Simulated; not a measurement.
# K4Ag2Sb2, a composed functional: a self-consistent calculation at fixed positions

Program: an electronic-structure code (development build), plane waves with its own PAW datasets. The cell is a known structure type with other elements put in, then strained and with its atoms displaced. It was generated, and needn't be a real material.

## Input

Lengths are in Å, energies in eV and positions fractional. Keys for the starting density, mixing and convergence are left out.

```yaml
crystal:
  lattice:
    - [5.124733, 4.149295, 0.018444]
    - [5.103895, -4.122932, -0.049384]
    - [0.018589, -0.051556, -6.287986]
  atoms:
    - { symbol: K, position: [0.700797, 0.995447, 0.752137] }
    - { symbol: K, position: [0.310469, 0.026882, 0.244935] }
    - { symbol: K, position: [0.934617, 0.694328, 0.229793] }
    - { symbol: K, position: [0.02445, 0.308777, 0.742771] }
    - { symbol: Ag, position: [0.463503, 0.519121, 0.029721] }
    - { symbol: Ag, position: [0.489339, 0.504826, 0.488304] }
    - { symbol: Sb, position: [0.253263, 0.741446, 0.731085] }
    - { symbol: Sb, position: [0.764567, 0.24123, 0.238294] }
kpoints:
  mp_grid: { grid: [3, 3, 3], shift: [0.5, 0.5, 0.5] }
magnetization:
  spin_polarized: false
scf:
  occupations: { method: fermi_dirac }
  lower_state_search: "off"
hamiltonian:
  pseudopotentials: { kind: paw }
  xc: { exchange: slater, correlation: lyp }
basis:
  ecutwfc: 420
```

## Result

- Free energy: -33262.1976 eV per cell, -4157.7747 eV per atom (its zero depends on the PAW datasets)
- Energy extrapolated to zero smearing: -33262.1973 eV per cell
- Valence electrons: 104
- k-points at the start of the run: 14
- Spin: not polarised

Electrons near each atom are the smooth valence density's integral over a sphere (radii in Å: K 1.40, Ag 1.40, Sb 1.40). The spheres may overlap, only waves up to 11 Å⁻¹ are summed, and the values aren't ionic charges.

| Atom | Electrons |
|---|---|
| K 1 | 7.82 |
| K 2 | 7.82 |
| K 3 | 7.83 |
| K 4 | 7.83 |
| Ag 5 | 18.09 |
| Ag 6 | 18.11 |
| Sb 7 | 13.25 |
| Sb 8 | 13.18 |

Long-wave Fourier components of the smooth valence density, as the integral over the cell of the density times exp(-iG·r), in electrons:

| h k l | d, Å | Re | Im |
|---|---|---|---|
| 1 0 0 | 6.448 | -23.7 | -3.05 |
| 0 1 0 | 6.415 | -24.6 | 1.56 |
| 0 0 1 | 6.287 | 0.10 | -4.48 |
| 1 1 0 | 5.114 | 42.9 | 1.98 |
| 0 1 1 | 4.528 | -11.3 | 2.90 |
| 1 0 -1 | 4.522 | -12.6 | -3.59 |
| 1 0 1 | 4.481 | 14.7 | 3.67 |
| 0 1 -1 | 4.454 | 12.3 | -2.56 |
| 1 -1 0 | 4.136 | 2.92 | 8.92 |
| 1 1 1 | 3.979 | -3.02 | 0.15 |
| 1 1 -1 | 3.956 | 0.41 | 3.23 |
| 1 -1 -1 | 3.482 | 19.8 | 7.64 |
| 1 -1 1 | 3.429 | -20.6 | -3.07 |
| 2 0 0 | 3.224 | 6.89 | 12.6 |

This state isn't known to be the ground state.
